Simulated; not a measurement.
# Zn4Mo2, a composed functional: a self-consistent calculation at fixed positions

Program: an electronic-structure code (development build), plane waves with its own PAW datasets. The cell is a known structure type with other elements put in, then strained and with its atoms displaced. It was generated, and needn't be a real material.

## Input

Lengths are in Å, energies in eV and positions fractional. Keys for the starting density, mixing and convergence are left out.

```yaml
crystal:
  lattice:
    - [0.00827, 3.650292, 3.630005]
    - [3.6331, 0.008361, 3.629914]
    - [3.63298, 3.650082, 0.008481]
  atoms:
    - { symbol: Zn, position: [0.609257, 0.63124, 0.631654] }
    - { symbol: Zn, position: [0.14312, 0.630182, 0.616789] }
    - { symbol: Zn, position: [0.648914, 0.59325, 0.121598] }
    - { symbol: Zn, position: [0.620348, 0.151136, 0.619267] }
    - { symbol: Mo, position: [0.015431, 0.995616, 0.981027] }
    - { symbol: Mo, position: [0.27021, 0.240541, 0.237384] }
kpoints:
  mp_grid: { grid: [4, 4, 4], shift: [0.5, 0.5, 0.5] }
magnetization:
  spin_polarized: false
scf:
  occupations: { method: cold, width: 0.0744 }
  lower_state_search: "off"
hamiltonian:
  pseudopotentials: { kind: paw }
  xc: { exchange: b88, correlation: lyp }
basis:
  ecutwfc: 420
```

## Result

- Free energy: -23250.7491 eV per cell, -3875.1248 eV per atom (its zero depends on the PAW datasets)
- Energy extrapolated to zero smearing: -23250.7484 eV per cell
- Valence electrons: 76
- k-points at the start of the run: 32
- Spin: not polarised

Electrons near each atom are the smooth valence density's integral over a sphere (radii in Å: Zn 1.40, Mo 1.40). The spheres may overlap, only waves up to 11 Å⁻¹ are summed, and the values aren't ionic charges.

| Atom | Electrons |
|---|---|
| Zn 1 | 11.53 |
| Zn 2 | 11.53 |
| Zn 3 | 11.52 |
| Zn 4 | 11.52 |
| Mo 5 | 12.31 |
| Mo 6 | 12.32 |

Long-wave Fourier components of the smooth valence density, as its integral over the cell times exp(-iG·r), in electrons:

| h k l | d, Å | Re | Im |
|---|---|---|---|
| 1 1 1 | 4.205 | -4.82 | -2.21 |
| 1 0 0 | 4.192 | -5.70 | 2.17 |
| 0 1 0 | 4.192 | -5.15 | 2.01 |
| 0 0 1 | 4.192 | -3.21 | 4.84 |
| 1 0 1 | 3.646 | 2.93 | 0.60 |
| 0 1 1 | 3.629 | -1.44 | -0.19 |
| 1 1 0 | 3.626 | 3.63 | -0.17 |
| 1 1 2 | 2.575 | 12.7 | 0.32 |
| 2 1 1 | 2.574 | 12.9 | -1.49 |
| 1 -1 0 | 2.569 | 12.2 | -4.43 |
| 0 1 -1 | 2.568 | 13.0 | -1.18 |
| 1 2 1 | 2.568 | 12.6 | 4.21 |
| 1 0 -1 | 2.562 | 12.5 | 0.94 |
| 2 1 2 | 2.200 | 14.0 | -14.8 |

This state isn't known to be the ground state.
